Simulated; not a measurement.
# SrGaHSi, a composed functional: a self-consistent calculation at fixed positions

Program: an electronic-structure code (development build), plane waves with its own PAW datasets. The cell is strained, with displaced atoms. It was generated, and needn't be a real material.

## Input

Lengths are in Å, energies in eV and positions fractional. Keys for the starting density, mixing and convergence are left out.

```yaml
crystal:
  lattice:
    - [2.096626, 3.641386, 0.000658]
    - [-2.092484, 3.638995, -0.008436]
    - [0.010861, -0.005364, 5.028047]
  atoms:
    - { symbol: Sr, position: [0.042709, 0.964122, 0.979793] }
    - { symbol: Ga, position: [0.685249, 0.674032, 0.577302] }
    - { symbol: H, position: [0.642766, 0.705407, 0.922262] }
    - { symbol: Si, position: [0.320107, 0.34972, 0.440117] }
kpoints:
  mp_grid: { grid: [5, 5, 4], shift: [0.0, 0.5, 0.0] }
magnetization:
  spin_polarized: false
scf:
  occupations: { method: fermi_dirac, width: 0.0216 }
  lower_state_search: "off"
hamiltonian:
  pseudopotentials: { kind: paw }
  xc:
    exchange: { pbe: { weight: 1.0, kappa: 0.861, mu: 0.1226 } }
    correlation: pbe
basis:
  ecutwfc: 420
```

## Result

- Free energy: -7858.3881 eV per cell, -1964.5970 eV per atom (its zero depends on the PAW datasets)
- Energy extrapolated to zero smearing: -7858.3881 eV per cell
- Valence electrons: 28
- k-points at the start of the run: 51
- Spin: not polarised

Electrons near each atom are the smooth valence density's integral over a sphere (radii in Å: Sr 1.40, Ga 1.40, H 0.66, Si 1.40). The spheres may overlap, only waves up to 11 Å⁻¹ are summed, and the values aren't ionic charges.

| Atom | Electrons |
|---|---|
| Sr 1 | 8.08 |
| Ga 2 | 12.25 |
| H 3 | 0.67 |
| Si 4 | 3.25 |

Long-wave Fourier components of the smooth valence density, as its integral over the cell times exp(-iG·r), in electrons:

| h k l | d, Å | Re | Im |
|---|---|---|---|
| 0 0 1 | 5.028 | -4.39 | 5.59 |
| 1 1 0 | 3.640 | -2.00 | -7.09 |
| 1 0 0 | 3.633 | 0.22 | 6.70 |
| 0 1 0 | 3.629 | -0.34 | 9.49 |
| 1 1 -1 | 2.952 | 5.72 | 6.73 |
| 0 1 -1 | 2.949 | 12.9 | -3.50 |
| 1 0 1 | 2.948 | 3.14 | -8.31 |
| 1 1 1 | 2.946 | 13.4 | 2.56 |
| 1 0 -1 | 2.941 | 11.7 | -6.01 |
| 0 1 1 | 2.936 | 3.88 | -5.93 |
| 0 0 2 | 2.514 | 8.80 | -5.02 |
| 2 1 0 | 2.101 | 9.88 | -2.73 |
| 1 2 0 | 2.099 | 10.1 | -1.20 |
| 1 -1 0 | 2.095 | 9.90 | -1.51 |

This state isn't known to be the ground state.
